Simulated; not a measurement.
# Ni2Bi4, a composed functional: a self-consistent calculation at fixed positions

Program: an electronic-structure code (development build), plane waves with its own PAW datasets. The cell is strained, with displaced atoms. It was generated, and needn't be a real material.

## Input

Lengths are in Å, energies in eV and positions fractional. Keys for the starting density, mixing and convergence are left out.

```yaml
crystal:
  lattice:
    - [-0.115995, 3.985508, -0.099204]
    - [6.153352, -2.176554, 0.152039]
    - [0.913624, 0.102684, -5.279958]
  atoms:
    - { symbol: Ni, position: [0.251367, 0.458193, 0.666393] }
    - { symbol: Ni, position: [0.753643, 0.529206, 0.341032] }
    - { symbol: Bi, position: [0.397933, 0.850744, 0.3237] }
    - { symbol: Bi, position: [0.565609, 0.166503, 0.705091] }
    - { symbol: Bi, position: [0.174708, 0.325167, 0.185373] }
    - { symbol: Bi, position: [0.849601, 0.669619, 0.812434] }
kpoints:
  mp_grid: { grid: [5, 3, 4], shift: [0.5, 0.0, 0.5] }
magnetization:
  spin_polarized: false
scf:
  occupations: { method: fermi_dirac }
  lower_state_search: "off"
hamiltonian:
  pseudopotentials: { kind: paw }
  xc:
    exchange: { pbe: { weight: 1.0, kappa: 0.497, mu: 0.2749 } }
    correlation: lda
basis:
  ecutwfc: 420
```

## Result

- Free energy: -62015.0809 eV per cell, -10335.8468 eV per atom (its zero depends on the PAW datasets)
- Energy extrapolated to zero smearing: -62015.0425 eV per cell
- Valence electrons: 96
- k-points at the start of the run: 30
- Spin: not polarised

Electrons near each atom are the smooth valence density's integral over a sphere (radii in Å: Ni 1.38, Bi 1.40). The spheres may overlap, only waves up to 11 Å⁻¹ are summed, and the values aren't ionic charges.

| Atom | Electrons |
|---|---|
| Ni 1 | 17.99 |
| Ni 2 | 17.95 |
| Bi 3 | 12.94 |
| Bi 4 | 13.03 |
| Bi 5 | 13.03 |
| Bi 6 | 13.04 |

Long-wave Fourier components of the smooth valence density, as its integral over the cell times exp(-iG·r), in electrons:

| h k l | d, Å | Re | Im |
|---|---|---|---|
| 0 1 0 | 6.014 | -30.6 | -2.22 |
| 0 0 1 | 5.290 | -16.4 | 1.24 |
| 0 1 1 | 4.320 | 12.8 | -1.93 |
| 1 -1 0 | 3.853 | -0.94 | -4.25 |
| 1 0 0 | 3.703 | -6.26 | -2.65 |
| 0 1 -1 | 3.696 | 2.86 | 0.03 |
| 1 0 1 | 3.176 | 11.7 | -0.33 |
| 1 -1 -1 | 3.119 | 8.90 | -0.06 |
| 1 -1 1 | 3.110 | 2.13 | 1.63 |
| 0 2 0 | 3.007 | 9.47 | 2.35 |
| 1 -2 0 | 2.922 | -28.5 | 2.37 |
| 1 0 -1 | 2.909 | 3.67 | 1.00 |
| 0 2 1 | 2.809 | 0.26 | -3.84 |
| 1 1 0 | 2.734 | -20.9 | 0.67 |

This state isn't known to be the ground state.
